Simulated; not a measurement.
# I6HfRb2, r2SCAN: a self-consistent calculation at fixed positions

Program: an electronic-structure code (development build), plane waves with its own PAW datasets. The cell is a known structure type with other elements put in, at an estimated volume. It was generated, and needn't be a real material.

## Input

Lengths are in Å, energies in eV and positions fractional. Keys for the starting density, mixing and convergence are left out.

```yaml
crystal:
  lattice:
    - [0.0, 5.776561, 5.776561]
    - [5.776561, 0.0, 5.776561]
    - [5.776561, 5.776561, 0.0]
  atoms:
    - { symbol: I, position: [0.7563, 0.2437, 0.2437] }
    - { symbol: I, position: [0.2437, 0.7563, 0.2437] }
    - { symbol: I, position: [0.2437, 0.7563, 0.7563] }
    - { symbol: I, position: [0.7563, 0.2437, 0.7563] }
    - { symbol: I, position: [0.2437, 0.2437, 0.7563] }
    - { symbol: I, position: [0.7563, 0.7563, 0.2437] }
    - { symbol: Hf, position: [0.0, 0.0, 0.0] }
    - { symbol: Rb, position: [0.25, 0.25, 0.25] }
    - { symbol: Rb, position: [0.75, 0.75, 0.75] }
kpoints:
  mp_grid: { grid: [3, 3, 3], shift: [0.0, 0.0, 0.0] }
magnetization:
  spin_polarized: false
scf:
  occupations: { method: fermi_dirac }
  lower_state_search: "off"
hamiltonian:
  pseudopotentials: { kind: paw }
  xc: r2scan
basis:
  ecutwfc: 500
```

## Result

- Free energy: -67469.7268 eV per cell, -7496.6363 eV per atom (its zero depends on the PAW datasets)
- Energy extrapolated to zero smearing: -67469.7268 eV per cell
- Valence electrons: 146
- k-points at the start of the run: 4
- Spin: not polarised

Electrons near each atom are the smooth valence density's integral over a sphere (radii in Å: I 1.40, Hf 1.40, Rb 1.40). The spheres may overlap, only waves up to 11 Å⁻¹ are summed, and the values aren't ionic charges.

| Atom | Electrons |
|---|---|
| I 1 | 15.16 |
| I 2 | 15.16 |
| I 3 | 15.16 |
| I 4 | 15.16 |
| I 5 | 15.16 |
| I 6 | 15.16 |
| Hf 7 | 23.79 |
| Rb 8 | 7.44 |
| Rb 9 | 7.44 |

Long-wave Fourier components of the smooth valence density, as its integral over the cell times exp(-iG·r), in electrons:

| h k l | d, Å | Re | Im |
|---|---|---|---|
| 0 0 1 | 6.670 | 27.0 | 0.00 |
| 0 1 0 | 6.670 | 27.0 | 0.00 |
| 1 0 0 | 6.670 | 27.0 | 0.00 |
| 1 1 1 | 6.670 | 27.0 | 0.00 |
| 0 1 1 | 5.777 | 38.1 | 0.00 |
| 1 0 1 | 5.777 | 38.1 | 0.00 |
| 1 1 0 | 5.777 | 38.1 | 0.00 |
| 0 1 -1 | 4.085 | 6.39 | 0.00 |
| 1 0 -1 | 4.085 | 6.39 | 0.00 |
| 1 1 2 | 4.085 | 6.39 | 0.00 |
| 1 2 1 | 4.085 | 6.39 | 0.00 |
| 1 -1 0 | 4.085 | 6.39 | 0.00 |
| 2 1 1 | 4.085 | 6.39 | 0.00 |
| 0 1 2 | 3.483 | 17.9 | 0.00 |

This state isn't known to be the ground state.
